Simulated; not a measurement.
# C4O4, r2SCAN: a self-consistent calculation at fixed positions

Program: an electronic-structure code (development build), plane waves with its own PAW datasets. The cell is strained, with displaced atoms. It was generated, and needn't be a real material.

## Input

Lengths are in Å, energies in eV and positions fractional. Keys for the starting density, mixing and convergence are left out.

```yaml
crystal:
  lattice:
    - [5.63277862, 0.00643991, 0.01555177]
    - [0.00643991, 5.59627851, 0.01015926]
    - [0.01555177, 0.01015926, 5.62498854]
  atoms:
    - { symbol: C, position: [0.96161109, 0.96562276, 0.95493836] }
    - { symbol: C, position: [0.53910274, 0.04062682, 0.45996888] }
    - { symbol: C, position: [0.46574904, 0.54824834, 0.04716117] }
    - { symbol: C, position: [0.04668903, 0.45763068, 0.54510062] }
    - { symbol: O, position: [0.07069594, 0.07144214, 0.07497222] }
    - { symbol: O, position: [0.42830662, 0.9301115, 0.57125943] }
    - { symbol: O, position: [0.56226136, 0.44263762, 0.92734361] }
    - { symbol: O, position: [0.92885648, 0.56640176, 0.43673503] }
kpoints:
  mp_grid: { grid: [3, 3, 3], shift: [0.0, 0.0, 0.5] }
magnetization:
  spin_polarized: false
scf:
  occupations: { method: fermi_dirac }
  lower_state_search: "off"
hamiltonian:
  pseudopotentials: { kind: paw }
  xc: r2scan
basis:
  ecutwfc: 500
```

## Result

- Free energy: -3272.6846 eV per cell, -409.0856 eV per atom (its zero depends on the PAW datasets)
- Energy extrapolated to zero smearing: -3272.6846 eV per cell
- Valence electrons: 40
- k-points at the start of the run: 14
- Spin: not polarised

Electrons near each atom are the smooth valence density's integral over a sphere (radii in Å: C 1.06, O 0.95). The spheres may overlap, only waves up to 11 Å⁻¹ are summed, and the values aren't ionic charges.

| Atom | Electrons |
|---|---|
| C 1 | 4.95 |
| C 2 | 5.05 |
| C 3 | 5.24 |
| C 4 | 4.99 |
| O 5 | 6.09 |
| O 6 | 6.13 |
| O 7 | 6.19 |
| O 8 | 6.10 |

Long-wave Fourier components of the smooth valence density, as its integral over the cell times exp(-iG·r), in electrons:

| h k l | d, Å | Re | Im |
|---|---|---|---|
| 1 0 0 | 5.633 | -0.20 | -0.35 |
| 0 0 1 | 5.625 | -0.25 | 0.22 |
| 0 1 0 | 5.596 | -0.16 | 0.23 |
| 1 0 1 | 3.991 | -0.19 | -4.68 |
| 1 1 0 | 3.974 | 0.06 | -5.49 |
| 0 1 1 | 3.974 | -0.24 | -4.62 |
| 1 0 -1 | 3.969 | -0.18 | 4.56 |
| 1 -1 0 | 3.966 | 0.49 | -4.16 |
| 0 1 -1 | 3.960 | 0.21 | -4.12 |
| 1 1 1 | 3.256 | 21.7 | 0.49 |
| 1 -1 1 | 3.243 | 22.2 | -0.70 |
| 1 -1 -1 | 3.239 | 22.1 | 1.64 |
| 1 1 -1 | 3.236 | 21.9 | -1.18 |
| 2 0 0 | 2.816 | 17.7 | 0.06 |

This state isn't known to be the ground state.
